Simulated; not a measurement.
# Mn2, PBE: a self-consistent calculation at fixed positions

Program: an electronic-structure code (development build), plane waves with its own PAW datasets. The system is an isolated atom, molecule or cluster in a periodic box.

## Input

Lengths are in Å, energies in eV and positions fractional. Keys for the starting density, mixing and convergence are left out.

```yaml
crystal:
  lattice:
    - [9.140215, 0.0, 0.0]
    - [0.0, 7.980596, 0.0]
    - [0.0, 0.0, 10.214762]
  atoms:
    - { symbol: Mn, position: [0.212358, 0.463923, 0.873052] }
    - { symbol: Mn, position: [0.455148, 0.75385, 0.726829] }
kpoints:
  mp_grid: { grid: [1, 1, 1], shift: [0.0, 0.0, 0.0] }
magnetization:
  spin_polarized: false
scf:
  occupations: { method: fermi_dirac }
  lower_state_search: "off"
hamiltonian:
  pseudopotentials: { kind: paw }
  xc: pbe
basis:
  ecutwfc: 420
```

## Result

- Free energy: -7782.7734 eV per cell, -3891.3867 eV per atom (its zero depends on the PAW datasets)
- Energy extrapolated to zero smearing: -7782.1400 eV per cell
- Valence electrons: 30
- k-points at the start of the run: 1
- Spin: not polarised

Electrons near each atom are the smooth valence density's integral over a sphere (radii in Å: Mn 1.40). The spheres may overlap, only waves up to 11 Å⁻¹ are summed, and the values aren't ionic charges.

| Atom | Electrons |
|---|---|
| Mn 1 | 13.70 |
| Mn 2 | 13.70 |

Long-wave Fourier components of the smooth valence density, as its integral over the cell times exp(-iG·r), in electrons:

| h k l | d, Å | Re | Im |
|---|---|---|---|
| 0 0 1 | 10.215 | 7.97 | 24.6 |
| 1 0 0 | 9.140 | -10.4 | -17.9 |
| 0 1 0 | 7.981 | -13.4 | 11.0 |
| 1 0 1 | 6.811 | 17.4 | -19.5 |
| 1 0 -1 | 6.811 | -9.38 | 2.02 |
| 0 1 1 | 6.289 | -20.4 | -13.2 |
| 0 1 -1 | 6.289 | 2.04 | 5.25 |
| 1 1 0 | 6.012 | -2.30 | -0.87 |
| 1 -1 0 | 6.012 | -4.15 | 26.1 |
| 1 1 1 | 5.181 | -0.43 | 9.18 |
| 1 1 -1 | 5.181 | -8.44 | 10.6 |
| 1 -1 1 | 5.181 | -21.0 | 3.30 |
| 1 -1 -1 | 5.181 | 21.9 | 11.2 |
| 0 0 2 | 5.107 | -12.7 | 9.25 |

This state isn't known to be the ground state.
